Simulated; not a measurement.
# Si2Ti6C4, PBE: a self-consistent calculation at fixed positions

Program: an electronic-structure code (development build), plane waves with its own PAW datasets. The cell is a slab in vacuum. It was generated, and needn't be a real material.

## Input

Lengths are in Å, energies in eV and positions fractional. Keys for the starting density, mixing and convergence are left out.

```yaml
crystal:
  lattice:
    - [3.156816, 0.0, 0.0]
    - [1.603358, -2.759131, 0.0]
    - [0.0, 0.0, 28.710912]
  atoms:
    - { symbol: Si, position: [0.052579, 0.965674, 0.598539] }
    - { symbol: Si, position: [0.956449, 0.065794, 0.278939] }
    - { symbol: Ti, position: [0.313357, 0.335062, 0.037449] }
    - { symbol: Ti, position: [0.737089, 0.573529, 0.359237] }
    - { symbol: Ti, position: [0.352215, 0.354047, 0.51759] }
    - { symbol: Ti, position: [0.698709, 0.585524, 0.208269] }
    - { symbol: Ti, position: [0.016925, 0.980574, 0.435511] }
    - { symbol: Ti, position: [0.99432, 0.902592, 0.121747] }
    - { symbol: C, position: [0.766046, 0.615855, 0.488856] }
    - { symbol: C, position: [0.327988, 0.294426, 0.17248] }
    - { symbol: C, position: [0.674352, 0.662781, 0.069754] }
    - { symbol: C, position: [0.358891, 0.359166, 0.39707] }
kpoints:
  mp_grid: { grid: [7, 6, 1], shift: [0.5, 0.0, 0.0] }
magnetization:
  spin_polarized: false
scf:
  occupations: { method: fermi_dirac }
  lower_state_search: "off"
hamiltonian:
  pseudopotentials: { kind: paw }
  xc: pbe
basis:
  ecutwfc: 420
```

## Result

- Free energy: -17277.8824 eV per cell, -1439.8235 eV per atom (its zero depends on the PAW datasets)
- Energy extrapolated to zero smearing: -17277.7526 eV per cell
- Valence electrons: 96
- k-points at the start of the run: 22
- Spin: not polarised

Electrons near each atom are the smooth valence density's integral over a sphere (radii in Å: Si 1.40, Ti 1.40, C 1.06). The spheres may overlap, only waves up to 11 Å⁻¹ are summed, and the values aren't ionic charges.

| Atom | Electrons |
|---|---|
| Si 1 | 2.80 |
| Si 2 | 3.17 |
| Ti 3 | 11.26 |
| Ti 4 | 11.29 |
| Ti 5 | 11.56 |
| Ti 6 | 11.33 |
| Ti 7 | 11.38 |
| Ti 8 | 11.03 |
| C 9 | 4.03 |
| C 10 | 3.86 |
| C 11 | 3.92 |
| C 12 | 4.04 |

Long-wave Fourier components of the smooth valence density, as its integral over the cell times exp(-iG·r), in electrons:

| h k l | d, Å | Re | Im |
|---|---|---|---|
| 0 0 1 | 28.711 | -12.7 | -44.6 |
| 0 0 2 | 14.355 | 20.8 | -9.63 |
| 0 0 3 | 9.570 | -13.9 | -21.3 |
| 0 0 4 | 7.178 | -1.53 | 0.46 |
| 0 0 5 | 5.742 | 5.49 | -2.36 |
| 0 0 6 | 4.785 | 3.75 | -17.0 |
| 0 0 7 | 4.102 | -12.7 | -2.53 |
| 0 0 8 | 3.589 | 3.61 | -2.90 |
| 0 0 9 | 3.190 | 0.02 | -1.29 |
| 0 0 10 | 2.871 | -0.64 | -16.0 |
| 0 1 0 | 2.759 | -10.6 | -0.64 |
| 1 1 0 | 2.751 | -0.84 | 3.33 |
| 0 1 1 | 2.747 | 7.12 | 7.22 |
| 0 1 -1 | 2.747 | -3.80 | -4.55 |

This state isn't known to be the ground state.
